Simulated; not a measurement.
# Cs2YBr6NaCl, r2SCAN: a self-consistent calculation at fixed positions

Program: an electronic-structure code (development build), plane waves with its own PAW datasets. The cell is a crystal's, with a point defect. It was generated, and needn't be a real material.

## Input

Lengths are in Å, energies in eV and positions fractional. Keys for the starting density, mixing and convergence are left out.

```yaml
crystal:
  lattice:
    - [0.021639, 5.839338, 5.721282]
    - [5.875682, 0.018574, 5.724347]
    - [5.761621, 5.728343, 0.132635]
  atoms:
    - { symbol: Cs, position: [0.28599, 0.261533, 0.227185] }
    - { symbol: Cs, position: [0.761554, 0.745844, 0.754865] }
    - { symbol: "Y", position: [0.003586, 0.006301, 0.983548] }
    - { symbol: Br, position: [0.747606, 0.24731, 0.250954] }
    - { symbol: Br, position: [0.229601, 0.764452, 0.248803] }
    - { symbol: Br, position: [0.241127, 0.72836, 0.758504] }
    - { symbol: Br, position: [0.743989, 0.256849, 0.740396] }
    - { symbol: Br, position: [0.247972, 0.250157, 0.749513] }
    - { symbol: Br, position: [0.738468, 0.77761, 0.252764] }
    - { symbol: Na, position: [0.512683, 0.506754, 0.495819] }
    - { symbol: Cl, position: [0.183963, 0.820006, 0.458359] }
kpoints:
  mp_grid: { grid: [3, 3, 3], shift: [0.5, 0.5, 0.5] }
magnetization:
  spin_polarized: false
scf:
  occupations: { method: fermi_dirac }
  lower_state_search: "off"
hamiltonian:
  pseudopotentials: { kind: paw }
  xc: r2scan
total_charge: 1
basis:
  ecutwfc: 500
```

## Result

- Free energy: -34580.2824 eV per cell, -3143.6620 eV per atom (its zero depends on the PAW datasets)
- Energy extrapolated to zero smearing: -34580.2824 eV per cell
- Valence electrons: 86
- k-points at the start of the run: 14
- Spin: not polarised

Electrons near each atom are the smooth valence density's integral over a sphere (radii in Å: Cs 1.40, Y 1.40, Br 1.40, Na 1.40, Cl 1.28). The spheres may overlap, only waves up to 11 Å⁻¹ are summed, and the values aren't ionic charges.

| Atom | Electrons |
|---|---|
| Cs 1 | 6.66 |
| Cs 2 | 6.66 |
| Y 3 | 8.64 |
| Br 4 | 6.08 |
| Br 5 | 6.85 |
| Br 6 | 6.19 |
| Br 7 | 6.10 |
| Br 8 | 6.11 |
| Br 9 | 6.12 |
| Na 10 | 8.29 |
| Cl 11 | 6.84 |

Long-wave Fourier components of the smooth valence density, as its integral over the cell times exp(-iG·r), in electrons:

| h k l | d, Å | Re | Im |
|---|---|---|---|
| 1 1 1 | 6.702 | -4.47 | -0.19 |
| 0 1 0 | 6.670 | 3.18 | 4.84 |
| 1 0 0 | 6.666 | 2.51 | -4.38 |
| 0 0 1 | 6.496 | -4.10 | -0.60 |
| 0 1 1 | 5.806 | 13.5 | -7.60 |
| 1 0 1 | 5.773 | 11.6 | 5.04 |
| 1 1 0 | 5.654 | 20.2 | 2.43 |
| 1 -1 0 | 4.128 | 11.8 | -4.72 |
| 1 2 1 | 4.100 | 13.8 | -7.30 |
| 2 1 1 | 4.087 | 11.5 | 0.05 |
| 1 1 2 | 4.061 | 18.9 | 0.42 |
| 1 0 -1 | 4.003 | 13.3 | 0.53 |
| 0 1 -1 | 3.994 | 11.6 | -3.27 |
| 0 2 1 | 3.522 | 5.09 | -2.10 |

This state isn't known to be the ground state.
